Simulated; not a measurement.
# Cr3P2SbTi3, BLYP: a self-consistent calculation at fixed positions

Program: an electronic-structure code (development build), plane waves with its own PAW datasets. The cell is a crystal's, with a point defect. It was generated, and needn't be a real material.

## Input

Lengths are in Å, energies in eV and positions fractional. Keys for the starting density, mixing and convergence are left out.

```yaml
crystal:
  lattice:
    - [6.663702, 0.008761, 0.008924]
    - [-3.324264, 5.805091, -0.000699]
    - [0.004587, 0.002233, 3.41555]
  atoms:
    - { symbol: Cr, position: [0.249476, 0.989659, 0.994633] }
    - { symbol: Cr, position: [0.737662, 0.728482, 0.009036] }
    - { symbol: Cr, position: [0.006622, 0.254268, 0.006048] }
    - { symbol: P, position: [0.327563, 0.654848, 0.003893] }
    - { symbol: Sb, position: [0.665795, 0.324148, 0.987826] }
    - { symbol: Ti, position: [0.590698, 0.99014, 0.514452] }
    - { symbol: Ti, position: [0.410645, 0.41102, 0.493087] }
    - { symbol: Ti, position: [0.999348, 0.596302, 0.511885] }
    - { symbol: P, position: [0.003909, 0.000357, 0.485527] }
kpoints:
  mp_grid: { grid: [3, 3, 5], shift: [0.0, 0.5, 0.0] }
magnetization:
  spin_polarized: false
scf:
  occupations: { method: fermi_dirac }
  lower_state_search: "off"
hamiltonian:
  pseudopotentials: { kind: paw }
  xc: blyp
basis:
  ecutwfc: 420
```

## Result

- Free energy: -25695.9460 eV per cell, -2855.1051 eV per atom (its zero depends on the PAW datasets)
- Energy extrapolated to zero smearing: -25695.8433 eV per cell
- Valence electrons: 103
- k-points at the start of the run: 23
- Spin: not polarised

Electrons near each atom are the smooth valence density's integral over a sphere (radii in Å: Cr 1.40, P 1.39, Sb 1.40, Ti 1.40). The spheres may overlap, only waves up to 11 Å⁻¹ are summed, and the values aren't ionic charges.

| Atom | Electrons |
|---|---|
| Cr 1 | 13.65 |
| Cr 2 | 13.64 |
| Cr 3 | 13.66 |
| P 4 | 4.88 |
| Sb 5 | 13.82 |
| Ti 6 | 11.02 |
| Ti 7 | 11.07 |
| Ti 8 | 11.05 |
| P 9 | 5.06 |

Long-wave Fourier components of the smooth valence density, as its integral over the cell times exp(-iG·r), in electrons:

| h k l | d, Å | Re | Im |
|---|---|---|---|
| 0 1 0 | 5.809 | -0.57 | -6.49 |
| 1 0 0 | 5.787 | 0.03 | 7.07 |
| 1 -1 0 | 5.774 | 0.50 | -7.86 |
| 0 0 1 | 3.416 | 16.4 | 0.85 |
| 1 1 0 | 3.352 | -5.83 | -6.02 |
| 1 -2 0 | 3.345 | -9.41 | -4.72 |
| 2 -1 0 | 3.332 | -5.98 | 4.00 |
| 0 1 1 | 2.946 | 6.27 | -6.15 |
| 1 0 1 | 2.945 | 6.29 | 5.02 |
| 0 1 -1 | 2.943 | 5.72 | -7.03 |
| 1 -1 1 | 2.942 | 7.19 | -8.82 |
| 1 0 -1 | 2.938 | 6.92 | 6.11 |
| 1 -1 -1 | 2.938 | 4.85 | -4.05 |
| 0 2 0 | 2.905 | -0.35 | 5.16 |

This state isn't known to be the ground state.
